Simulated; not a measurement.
# Si4As8, r2SCAN: a self-consistent calculation at fixed positions

Program: an electronic-structure code (development build), plane waves with its own PAW datasets. The cell is a slab in vacuum. It was generated, and needn't be a real material.

## Input

Lengths are in Å, energies in eV and positions fractional. Keys for the starting density, mixing and convergence are left out.

```yaml
crystal:
  lattice:
    - [8.621103, 0.0, 0.0]
    - [0.197047, 6.105255, 0.0]
    - [0.0, 0.0, 20.3278933]
  atoms:
    - { symbol: Si, position: [0.697705, 0.990226, 0.53007771] }
    - { symbol: Si, position: [0.185835, 0.983101, 0.52859033] }
    - { symbol: Si, position: [0.451923, 0.484477, 0.41814466] }
    - { symbol: Si, position: [0.946211, 0.494776, 0.42176398] }
    - { symbol: As, position: [0.185365, 0.390733, 0.47786588] }
    - { symbol: As, position: [0.803308, 0.629249, 0.52919865] }
    - { symbol: As, position: [0.819244, 0.121759, 0.41856678] }
    - { symbol: As, position: [0.440341, 0.871548, 0.47029111] }
    - { symbol: As, position: [0.193151, 0.625792, 0.57406951] }
    - { symbol: As, position: [0.587245, 0.375549, 0.52042573] }
    - { symbol: As, position: [0.053333, 0.87244, 0.41848719] }
    - { symbol: As, position: [0.935102, 0.131067, 0.58185534] }
kpoints:
  mp_grid: { grid: [2, 3, 1], shift: [0.0, 0.0, 0.0] }
magnetization:
  spin_polarized: false
scf:
  occupations: { method: fermi_dirac }
  lower_state_search: "off"
hamiltonian:
  pseudopotentials: { kind: paw }
  xc: r2scan
efield:
  axis: 3
  dipole_correction: true
basis:
  ecutwfc: 500
```

## Result

- Free energy: -41465.1290 eV per cell, -3455.4274 eV per atom (its zero depends on the PAW datasets)
- Energy extrapolated to zero smearing: -41464.9988 eV per cell
- Valence electrons: 136
- k-points at the start of the run: 4
- Spin: not polarised

Electrons near each atom are the smooth valence density's integral over a sphere (radii in Å: Si 1.40, As 1.40). The spheres may overlap, only waves up to 11 Å⁻¹ are summed, and the values aren't ionic charges.

| Atom | Electrons |
|---|---|
| Si 1 | 3.30 |
| Si 2 | 3.24 |
| Si 3 | 2.95 |
| Si 4 | 3.14 |
| As 5 | 14.09 |
| As 6 | 14.02 |
| As 7 | 13.88 |
| As 8 | 13.86 |
| As 9 | 13.90 |
| As 10 | 14.01 |
| As 11 | 13.96 |
| As 12 | 13.81 |

Long-wave Fourier components of the smooth valence density, as its integral over the cell times exp(-iG·r), in electrons:

| h k l | d, Å | Re | Im |
|---|---|---|---|
| 0 0 1 | 20.328 | -125 | -3.10 |
| 0 0 2 | 10.164 | 95.8 | 4.52 |
| 1 0 0 | 8.617 | 22.4 | 3.29 |
| 1 0 1 | 7.933 | -16.8 | -2.54 |
| 1 0 -1 | 7.933 | -18.8 | -3.10 |
| 0 0 3 | 6.776 | -57.6 | -3.58 |
| 1 0 2 | 6.573 | 4.97 | 0.96 |
| 1 0 -2 | 6.573 | 6.17 | 2.28 |
| 0 1 0 | 6.105 | -1.13 | 1.61 |
| 0 1 1 | 5.847 | 3.51 | -10.2 |
| 0 1 -1 | 5.847 | 2.37 | 6.83 |
| 1 0 3 | 5.326 | 8.01 | 1.01 |
| 1 0 -3 | 5.326 | 12.0 | -1.39 |
| 0 1 2 | 5.234 | -8.51 | 17.1 |

This state isn't known to be the ground state.
